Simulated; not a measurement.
# CaGa3, r2SCAN: a self-consistent calculation at fixed positions

Program: an electronic-structure code (development build), plane waves with its own PAW datasets. The cell is a known structure type with other elements put in, then strained and with its atoms displaced. It was generated, and needn't be a real material.

## Input

Lengths are in Å, energies in eV and positions fractional. Keys for the starting density, mixing and convergence are left out.

```yaml
crystal:
  lattice:
    - [4.263882, 0.036485, -0.001401]
    - [0.036485, 4.398008, 0.026428]
    - [-0.001401, 0.026428, 4.33456]
  atoms:
    - { symbol: Ca, position: [0.035707, 0.027047, 0.985269] }
    - { symbol: Ga, position: [0.007197, 0.527283, 0.536408] }
    - { symbol: Ga, position: [0.545712, 0.996299, 0.498898] }
    - { symbol: Ga, position: [0.483378, 0.517633, 0.043165] }
kpoints:
  mp_grid: { grid: [4, 4, 4], shift: [0.5, 0.0, 0.5] }
magnetization:
  spin_polarized: false
scf:
  occupations: { method: methfessel_paxton, width: 0.0115 }
  lower_state_search: "off"
hamiltonian:
  pseudopotentials: { kind: paw }
  xc: r2scan
basis:
  ecutwfc: 500
```

## Result

- Free energy: -13193.4429 eV per cell, -3298.3607 eV per atom (its zero depends on the PAW datasets)
- Energy extrapolated to zero smearing: -13193.4429 eV per cell
- Valence electrons: 49
- k-points at the start of the run: 32
- Spin: not polarised

Electrons near each atom are the smooth valence density's integral over a sphere (radii in Å: Ca 1.40, Ga 1.40). The spheres may overlap, only waves up to 11 Å⁻¹ are summed, and the values aren't ionic charges.

| Atom | Electrons |
|---|---|
| Ca 1 | 8.58 |
| Ga 2 | 11.89 |
| Ga 3 | 11.93 |
| Ga 4 | 11.89 |

Long-wave Fourier components of the smooth valence density, as its integral over the cell times exp(-iG·r), in electrons:

| h k l | d, Å | Re | Im |
|---|---|---|---|
| 0 1 0 | 4.397 | -3.29 | 2.02 |
| 0 0 1 | 4.334 | -3.62 | 0.18 |
| 1 0 0 | 4.263 | -3.18 | -0.18 |
| 0 1 1 | 3.106 | -3.59 | -0.88 |
| 1 1 0 | 3.087 | -3.42 | 2.15 |
| 0 1 -1 | 3.068 | -3.61 | -2.56 |
| 1 0 -1 | 3.041 | -3.38 | -9.45 |
| 1 0 1 | 3.038 | -3.44 | 0.71 |
| 1 -1 0 | 3.035 | -3.22 | 3.29 |
| 1 1 1 | 2.524 | 27.6 | -9.24 |
| 1 1 -1 | 2.505 | 27.9 | -2.14 |
| 1 -1 -1 | 2.497 | 27.1 | 3.40 |
| 1 -1 1 | 2.476 | 28.4 | -3.51 |
| 0 2 0 | 2.199 | 25.5 | -5.13 |

This state isn't known to be the ground state.
